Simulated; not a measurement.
# In12Co4, r2SCAN: a self-consistent calculation at fixed positions

Program: an electronic-structure code (development build), plane waves with its own PAW datasets. The cell is disordered. It was generated, and needn't be a real material.

## Input

Lengths are in Å, energies in eV and positions fractional. Keys for the starting density, mixing and convergence are left out.

```yaml
crystal:
  lattice:
    - [5.673685, 0.323198, 0.01332]
    - [-1.539251, 7.40978, 0.730057]
    - [-0.370846, -0.360928, 8.744211]
  atoms:
    - { symbol: In, position: [0.505156, 0.276414, 0.108531] }
    - { symbol: In, position: [0.236951, 0.851586, 0.566063] }
    - { symbol: In, position: [0.400777, 0.604446, 0.227342] }
    - { symbol: In, position: [0.852037, 0.02886, 0.073196] }
    - { symbol: Co, position: [0.586715, 0.625462, 0.534223] }
    - { symbol: Co, position: [0.006585, 0.487042, 0.539689] }
    - { symbol: Co, position: [0.498232, 0.962857, 0.299526] }
    - { symbol: Co, position: [0.930444, 0.67425, 0.268521] }
    - { symbol: In, position: [0.091446, 0.266358, 0.303773] }
    - { symbol: In, position: [0.551064, 0.639837, 0.881302] }
    - { symbol: In, position: [0.837956, 0.95264, 0.729399] }
    - { symbol: In, position: [0.046144, 0.630223, 0.832685] }
    - { symbol: In, position: [0.319205, 0.928501, 0.990253] }
    - { symbol: In, position: [0.563913, 0.257569, 0.485709] }
    - { symbol: In, position: [0.716363, 0.298797, 0.808253] }
    - { symbol: In, position: [0.207077, 0.263592, 0.767298] }
kpoints:
  mp_grid: { grid: [3, 3, 2], shift: [0.5, 0.0, 0.5] }
magnetization:
  spin_polarized: false
scf:
  occupations: { method: fermi_dirac }
  lower_state_search: "off"
hamiltonian:
  pseudopotentials: { kind: paw }
  xc: r2scan
basis:
  ecutwfc: 500
```

## Result

- Free energy: -87857.9886 eV per cell, -5491.1243 eV per atom (its zero depends on the PAW datasets)
- Energy extrapolated to zero smearing: -87857.6603 eV per cell
- Valence electrons: 224
- k-points at the start of the run: 9
- Spin: not polarised

Electrons near each atom are the smooth valence density's integral over a sphere (radii in Å: In 1.40, Co 1.39). The spheres may overlap, only waves up to 11 Å⁻¹ are summed, and the values aren't ionic charges.

| Atom | Electrons |
|---|---|
| In 1 | 11.51 |
| In 2 | 11.38 |
| In 3 | 11.43 |
| In 4 | 11.46 |
| Co 5 | 16.13 |
| Co 6 | 16.24 |
| Co 7 | 16.21 |
| Co 8 | 16.00 |
| In 9 | 11.40 |
| In 10 | 11.53 |
| In 11 | 11.49 |
| In 12 | 11.54 |
| In 13 | 11.49 |
| In 14 | 11.39 |
| In 15 | 11.58 |
| In 16 | 11.47 |

Long-wave Fourier components of the smooth valence density, as its integral over the cell times exp(-iG·r), in electrons:

| h k l | d, Å | Re | Im |
|---|---|---|---|
| 0 0 1 | 8.737 | -13.1 | -2.27 |
| 0 1 0 | 7.508 | -11.9 | 11.0 |
| 0 1 1 | 5.867 | 26.0 | -14.6 |
| 1 0 0 | 5.619 | -10.5 | 3.88 |
| 0 1 -1 | 5.536 | 18.3 | 3.63 |
| 1 -1 0 | 4.846 | -13.0 | -5.60 |
| 1 0 -1 | 4.799 | 0.88 | -15.2 |
| 1 0 1 | 4.656 | -9.85 | 13.5 |
| 0 0 2 | 4.368 | -13.5 | 4.92 |
| 1 -1 -1 | 4.363 | 9.60 | -5.26 |
| 1 1 0 | 4.216 | -9.88 | -0.94 |
| 1 -1 1 | 4.123 | 9.81 | 9.65 |
| 0 1 2 | 3.876 | -6.80 | -3.38 |
| 1 1 1 | 3.809 | 23.2 | 28.8 |

This state isn't known to be the ground state.
